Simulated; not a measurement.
# RuLu, a composed functional: a self-consistent calculation at fixed positions

Program: an electronic-structure code (development build), plane waves with its own PAW datasets. The cell matches entry 1523886 of the Crystallography Open Database, at 1.044 times its volume per atom.

## Input

Lengths are in Å, energies in eV and positions fractional. Keys for the starting density, mixing and convergence are left out.

```yaml
crystal:
  lattice:
    - [3.376611, 0.0, 0.0]
    - [0.0, 3.376611, 0.0]
    - [0.0, 0.0, 3.376611]
  atoms:
    - { symbol: Ru, position: [0.5, 0.5, 0.5] }
    - { symbol: Lu, position: [0.0, 0.0, 0.0] }
kpoints:
  mp_grid: { grid: [3, 3, 3], shift: [0, 0, 0] }
magnetization:
  spin_polarized: false
scf:
  occupations: { method: fermi_dirac, width: 0.0149 }
hamiltonian:
  pseudopotentials: { kind: paw }
  xc: { exchange: pbesol, correlation: pbesol, exx: { coeff: 0.092 } }
basis:
  ecutwfc: 420
```

## Result

The hybrid ran on the mesh above. Its free energy and density were then corrected to a 5×5×5 mesh, by adding the change that a PBEsol run showed between the two meshes.

- Free energy: -20446.8218 eV per cell, -10223.4109 eV per atom (its zero depends on the PAW datasets)
- Valence electrons: 41
- k-points at the start of the run: 4
- Spin: not polarised

Electrons near each atom are the smooth valence density's integral over a sphere (radii in Å: Ru 1.40, Lu 1.40). The spheres may overlap, only waves up to 11 Å⁻¹ are summed, and the values aren't ionic charges.

| Atom | Electrons |
|---|---|
| Ru 1 | 15.09 |
| Lu 2 | 23.06 |

Long-wave Fourier components of the smooth valence density, as its integral over the cell times exp(-iG·r), in electrons:

| h k l | d, Å | Re | Im |
|---|---|---|---|
| 0 0 1 | 3.377 | 7.66 | 0.00 |
| 0 1 0 | 3.377 | 7.66 | 0.00 |
| 1 0 0 | 3.377 | 7.66 | 0.00 |
| 0 1 1 | 2.388 | 22.2 | 0.00 |
| 0 1 -1 | 2.388 | 22.2 | 0.00 |
| 1 0 1 | 2.388 | 22.2 | 0.00 |
| 1 0 -1 | 2.388 | 22.2 | 0.00 |
| 1 1 0 | 2.388 | 22.2 | 0.00 |
| 1 -1 0 | 2.388 | 22.2 | 0.00 |
| 1 1 1 | 1.950 | 6.74 | 0.00 |
| 1 1 -1 | 1.950 | 6.74 | 0.00 |
| 1 -1 1 | 1.950 | 6.74 | 0.00 |
| 1 -1 -1 | 1.950 | 6.74 | 0.00 |
| 0 0 2 | 1.688 | 14.3 | 0.00 |

This state isn't known to be the ground state.
